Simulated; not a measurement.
# BrSmBi2O4, r2SCAN +U: a self-consistent calculation at fixed positions

Program: an electronic-structure code (development build), plane waves with its own PAW datasets. The cell is strained, with displaced atoms. It was generated, and needn't be a real material.

## Input

Lengths are in Å, energies in eV and positions fractional. Keys for the starting density, mixing and convergence are left out.

```yaml
crystal:
  lattice:
    - [3.895247, -0.010639, -0.021]
    - [-0.010639, 3.855079, 0.061467]
    - [-0.049401, 0.144592, 9.569348]
  atoms:
    - { symbol: Br, position: [0.025362, 0.090431, 0.534718] }
    - { symbol: Sm, position: [0.086355, 0.041674, 0.99955], spin: 5.0 }
    - { symbol: Bi, position: [0.445034, 0.414401, 0.685598] }
    - { symbol: Bi, position: [0.507197, 0.472201, 0.302364] }
    - { symbol: O, position: [0.557969, 0.014996, 0.850512] }
    - { symbol: O, position: [0.987182, 0.523428, 0.842833] }
    - { symbol: O, position: [0.547952, 0.031041, 0.135513] }
    - { symbol: O, position: [0.998412, 0.475634, 0.159294] }
kpoints:
  mp_grid: { grid: [5, 5, 2], shift: [0.0, 0.5, 0.5] }
magnetization:
  spin_polarized: true
scf:
  occupations: { method: cold, width: 0.016 }
hamiltonian:
  pseudopotentials: { kind: paw }
  xc: r2scan
  hubbard:
    sites: [{ species: Sm, l: f, u: 6.61, j: 0.87 }]
    projectors: all-electron-ortho-atomic
basis:
  ecutwfc: 500
```

## Result

- Free energy: -38148.5050 eV per cell, -4768.5631 eV per atom (its zero depends on the PAW datasets)
- Energy extrapolated to zero smearing: -38148.5050 eV per cell
- Valence electrons: 77
- k-points at the start of the run: 25
- Spin: collinear
- Total spin moment of the cell: about 5.0 μB

Electrons near each atom are the smooth valence density's integral over a sphere (radii in Å: Br 1.40, Sm 1.40, Bi 1.40, O 0.95). The spheres may overlap, only waves up to 11 Å⁻¹ are summed, and the values aren't ionic charges. The spin moments are the program's own, from other spheres that don't overlap.

| Atom | Electrons | Spin moment, μB |
|---|---|---|
| Br 1 | 6.26 | 0.00 |
| Sm 2 | 13.63 | 4.85 |
| Bi 3 | 12.72 | 0.00 |
| Bi 4 | 12.54 | 0.00 |
| O 5 | 5.62 | -0.02 |
| O 6 | 5.59 | -0.02 |
| O 7 | 5.63 | -0.02 |
| O 8 | 5.61 | -0.01 |

Eigenvalues of the Hubbard occupation matrices (spin up; spin down):

- Sm 2 4f: 0.01 0.04 0.99 0.99 0.99 0.99 0.99; 0.01 0.01 0.01 0.01 0.01 0.01 0.03

Long-wave Fourier components of the smooth valence density, as its integral over the cell times exp(-iG·r), in electrons:

| h k l | d, Å | Re | Im |
|---|---|---|---|
| 0 0 1 | 9.565 | 12.5 | 1.43 |
| 0 0 2 | 4.783 | -6.91 | -3.38 |
| 1 0 0 | 3.895 | -5.20 | -5.18 |
| 0 1 0 | 3.854 | -4.29 | -13.1 |
| 1 0 -1 | 3.621 | 8.27 | -2.56 |
| 0 1 1 | 3.614 | 15.3 | 3.18 |
| 1 0 1 | 3.594 | 13.7 | 0.07 |
| 0 1 -1 | 3.537 | 11.9 | -1.49 |
| 0 0 3 | 3.188 | 3.40 | 2.82 |
| 0 1 2 | 3.047 | 18.8 | -0.67 |
| 1 0 -2 | 3.036 | 22.4 | -3.91 |
| 1 0 2 | 3.005 | 16.5 | -4.50 |
| 0 1 -2 | 2.956 | 26.8 | 1.36 |
| 1 -1 0 | 2.747 | 7.06 | -2.88 |

This state isn't known to be the ground state. An open f shell has many self-consistent states, and a run often ends in a higher one.
